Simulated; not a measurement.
# Sb5Mg5Cu5, r2SCAN: a self-consistent calculation at fixed positions

Program: an electronic-structure code (development build), plane waves with its own PAW datasets. The cell is a slab in vacuum. It was generated, and needn't be a real material.

## Input

Lengths are in Å, energies in eV and positions fractional. Keys for the starting density, mixing and convergence are left out.

```yaml
crystal:
  lattice:
    - [4.35297, 0.0, 0.0]
    - [-2.174251, 3.791272, 0.0]
    - [0.0, 0.0, 33.02405026]
  atoms:
    - { symbol: Sb, position: [0.921604, 0.121038, 0.25738817] }
    - { symbol: Sb, position: [0.56779, 0.408758, 0.36347096] }
    - { symbol: Sb, position: [0.24856, 0.744115, 0.47084919] }
    - { symbol: Sb, position: [0.95144, 0.096655, 0.58259136] }
    - { symbol: Sb, position: [0.561039, 0.41469, 0.69264615] }
    - { symbol: Mg, position: [0.24554, 0.72372, 0.30654791] }
    - { symbol: Mg, position: [0.92815, 0.09004, 0.41704385] }
    - { symbol: Mg, position: [0.618525, 0.451496, 0.52731752] }
    - { symbol: Mg, position: [0.248251, 0.731638, 0.63133201] }
    - { symbol: Mg, position: [0.900568, 0.081785, 0.74261183] }
    - { symbol: Cu, position: [0.583828, 0.435282, 0.28354556] }
    - { symbol: Cu, position: [0.253473, 0.784389, 0.38960884] }
    - { symbol: Cu, position: [0.915583, 0.095527, 0.491986] }
    - { symbol: Cu, position: [0.596769, 0.430535, 0.60920941] }
    - { symbol: Cu, position: [0.2545, 0.782504, 0.71756748] }
kpoints:
  mp_grid: { grid: [5, 5, 1], shift: [0.0, 0.5, 0.0] }
magnetization:
  spin_polarized: false
scf:
  occupations: { method: fermi_dirac, width: 0.0304 }
  lower_state_search: "off"
hamiltonian:
  pseudopotentials: { kind: paw }
  xc: r2scan
efield:
  axis: 3
  dipole_correction: true
  amplitude: 0.038
basis:
  ecutwfc: 500
```

## Result

- Free energy: -75285.9569 eV per cell, -5019.0638 eV per atom (its zero depends on the PAW datasets)
- Energy extrapolated to zero smearing: -75285.9415 eV per cell
- Valence electrons: 220
- k-points at the start of the run: 13
- Spin: not polarised

Electrons near each atom are the smooth valence density's integral over a sphere (radii in Å: Sb 1.40, Mg 1.40, Cu 1.40). The spheres may overlap, only waves up to 11 Å⁻¹ are summed, and the values aren't ionic charges.

| Atom | Electrons |
|---|---|
| Sb 1 | 13.13 |
| Sb 2 | 13.24 |
| Sb 3 | 13.26 |
| Sb 4 | 13.24 |
| Sb 5 | 13.20 |
| Mg 6 | 9.02 |
| Mg 7 | 8.99 |
| Mg 8 | 8.82 |
| Mg 9 | 8.97 |
| Mg 10 | 8.85 |
| Cu 11 | 18.72 |
| Cu 12 | 18.78 |
| Cu 13 | 18.75 |
| Cu 14 | 18.76 |
| Cu 15 | 18.68 |

Long-wave Fourier components of the smooth valence density, as its integral over the cell times exp(-iG·r), in electrons:

| h k l | d, Å | Re | Im |
|---|---|---|---|
| 0 0 1 | 33.024 | -128 | -3.93 |
| 0 0 2 | 16.512 | -19.0 | 1.84 |
| 0 0 3 | 11.008 | 44.2 | -0.08 |
| 0 0 4 | 8.256 | 18.4 | 3.41 |
| 0 0 5 | 6.605 | -25.3 | -5.36 |
| 0 0 6 | 5.504 | -25.9 | 3.54 |
| 0 0 7 | 4.718 | 24.9 | -6.47 |
| 0 0 8 | 4.128 | 44.8 | 15.9 |
| 0 1 0 | 3.791 | -7.59 | 0.48 |
| 1 0 0 | 3.776 | -6.01 | -3.22 |
| 1 -1 0 | 3.774 | -0.05 | -7.92 |
| 0 1 1 | 3.767 | -4.17 | 2.60 |
| 0 1 -1 | 3.767 | 7.40 | -3.74 |
| 1 0 1 | 3.752 | 2.92 | 1.15 |

This state isn't known to be the ground state.
